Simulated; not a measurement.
# BaSi6, PBE with spin-orbit coupling: a self-consistent calculation at fixed positions

Program: an electronic-structure code (development build), plane waves with its own PAW datasets. The cell is a known structure type with other elements put in, at an estimated volume. It was generated, and needn't be a real material.

## Input

Lengths are in Å, energies in eV and positions fractional. Keys for the starting density, mixing and convergence are left out.

```yaml
crystal:
  lattice:
    - [5.200323, 0.0, 0.0]
    - [0.0, 5.200323, 0.0]
    - [0.0, 0.0, 5.200323]
  atoms:
    - { symbol: Ba, position: [0.0, 0.0, 0.0] }
    - { symbol: Si, position: [0.207, 0.5, 0.5] }
    - { symbol: Si, position: [0.5, 0.207, 0.5] }
    - { symbol: Si, position: [0.793, 0.5, 0.5] }
    - { symbol: Si, position: [0.5, 0.793, 0.5] }
    - { symbol: Si, position: [0.5, 0.5, 0.207] }
    - { symbol: Si, position: [0.5, 0.5, 0.793] }
kpoints:
  mp_grid: { grid: [4, 4, 4], shift: [0.5, 0.5, 0.5] }
magnetization:
  noncollinear: true
  spin_orbit: true
scf:
  occupations: { method: fermi_dirac }
hamiltonian:
  pseudopotentials: { kind: paw_fr }
  xc: pbe
basis:
  ecutwfc: 420
```

## Result

- Free energy: -9761.1267 eV per cell, -1394.4467 eV per atom (its zero depends on the PAW datasets)
- Energy extrapolated to zero smearing: -9761.0758 eV per cell
- Valence electrons: 34
- k-points at the start of the run: 4
- Spin: spinor wavefunctions, with every site's spin moment under 0.01 μB

Electrons near each atom are the smooth valence density's integral over a sphere (radii in Å: Ba 1.40, Si 1.40). The spheres may overlap, only waves up to 11 Å⁻¹ are summed, and the values aren't ionic charges.

| Atom | Electrons |
|---|---|
| Ba 1 | 7.32 |
| Si 2 | 4.46 |
| Si 3 | 4.46 |
| Si 4 | 4.46 |
| Si 5 | 4.46 |
| Si 6 | 4.46 |
| Si 7 | 4.46 |

Long-wave Fourier components of the smooth valence density, as its integral over the cell times exp(-iG·r), in electrons:

| h k l | d, Å | Re | Im |
|---|---|---|---|
| 0 0 1 | 5.200 | -2.68 | 0.00 |
| 0 1 0 | 5.200 | -2.68 | 0.00 |
| 1 0 0 | 5.200 | -2.68 | 0.00 |
| 0 1 1 | 3.677 | 6.30 | 0.00 |
| 0 1 -1 | 3.677 | 6.30 | 0.00 |
| 1 0 1 | 3.677 | 6.30 | 0.00 |
| 1 0 -1 | 3.677 | 6.30 | 0.00 |
| 1 1 0 | 3.677 | 6.30 | 0.00 |
| 1 -1 0 | 3.677 | 6.30 | 0.00 |
| 1 1 1 | 3.002 | 4.98 | 0.00 |
| 1 1 -1 | 3.002 | 4.98 | 0.00 |
| 1 -1 1 | 3.002 | 4.98 | 0.00 |
| 1 -1 -1 | 3.002 | 4.98 | 0.00 |
| 0 0 2 | 2.600 | 4.22 | 0.00 |

This state isn't known to be the ground state.
